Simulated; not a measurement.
# PdCoO2F, LDA +U: a self-consistent calculation at fixed positions

Program: an electronic-structure code (development build), plane waves with its own PAW datasets. The cell is a crystal's, with a point defect. It was generated, and needn't be a real material.

## Input

Lengths are in Å, energies in eV and positions fractional. Keys for the starting density, mixing and convergence are left out.

```yaml
crystal:
  lattice:
    - [1.538397, 2.610124, 0.073866]
    - [-1.574587, 2.631019, 0.068845]
    - [0.022582, -1.57444, 6.472542]
  atoms:
    - { symbol: Pd, position: [0.025819, 0.010242, 0.97173], spin: 1.0 }
    - { symbol: Co, position: [0.534027, 0.492864, 0.498025], spin: -3.0 }
    - { symbol: O, position: [0.041302, 0.145679, 0.335093] }
    - { symbol: O, position: [0.966136, 0.820105, 0.622471] }
    - { symbol: F, position: [0.222062, 0.19037, 0.782762] }
kpoints:
  mp_grid: { grid: [7, 7, 3], shift: [0.0, 0.5, 0.0] }
magnetization:
  spin_polarized: true
scf:
  occupations: { method: fermi_dirac }
hamiltonian:
  pseudopotentials: { kind: paw }
  xc: lda
  hubbard:
    projectors: all-electron-ortho-atomic
    sites:
      - { species: Co, l: d, u: 7.24, j: 0.64 }
      - { species: Pd, l: d, u: 2.92, j: 0.85 }
    double_counting: amf
basis:
  ecutwfc: 420
```

## Result

- Free energy: -13806.4074 eV per cell, -2761.2815 eV per atom (its zero depends on the PAW datasets)
- Energy extrapolated to zero smearing: -13806.3707 eV per cell
- Valence electrons: 54
- k-points at the start of the run: 74
- Spin: collinear
- Total spin moment of the cell: about 0.1 μB

Electrons near each atom are the smooth valence density's integral over a sphere (radii in Å: Pd 1.40, Co 1.39, O 0.95, F 0.96). The spheres may overlap, only waves up to 11 Å⁻¹ are summed, and the values aren't ionic charges. The spin moments are the program's own, from other spheres that don't overlap.

| Atom | Electrons | Spin moment, μB |
|---|---|---|
| Pd 1 | 17.51 | 0.15 |
| Co 2 | 17.34 | 0.04 |
| O 3 | 5.57 | -0.05 |
| O 4 | 5.70 | -0.12 |
| F 5 | 6.85 | -0.05 |

Long-wave Fourier components of the smooth valence density, as its integral over the cell times exp(-iG·r), in electrons:

| h k l | d, Å | Re | Im |
|---|---|---|---|
| 0 0 1 | 6.513 | -5.30 | 8.14 |
| 0 0 2 | 3.256 | 17.2 | 6.30 |
| 0 1 0 | 2.675 | 4.80 | -5.41 |
| 1 0 0 | 2.646 | 7.56 | -4.28 |
| 0 1 -1 | 2.579 | 19.7 | -4.82 |
| 1 1 -1 | 2.576 | -0.81 | 1.41 |
| 1 1 0 | 2.563 | 19.1 | -6.50 |
| 1 0 -1 | 2.546 | 12.6 | -7.16 |
| 0 1 1 | 2.382 | 17.5 | 0.68 |
| 1 0 1 | 2.366 | 18.6 | -2.80 |
| 1 1 -2 | 2.257 | 13.4 | -2.02 |
| 1 1 1 | 2.231 | -6.42 | -4.39 |
| 0 1 -2 | 2.192 | -11.8 | 0.36 |
| 0 0 3 | 2.171 | 0.17 | 2.86 |

This state isn't known to be the ground state.
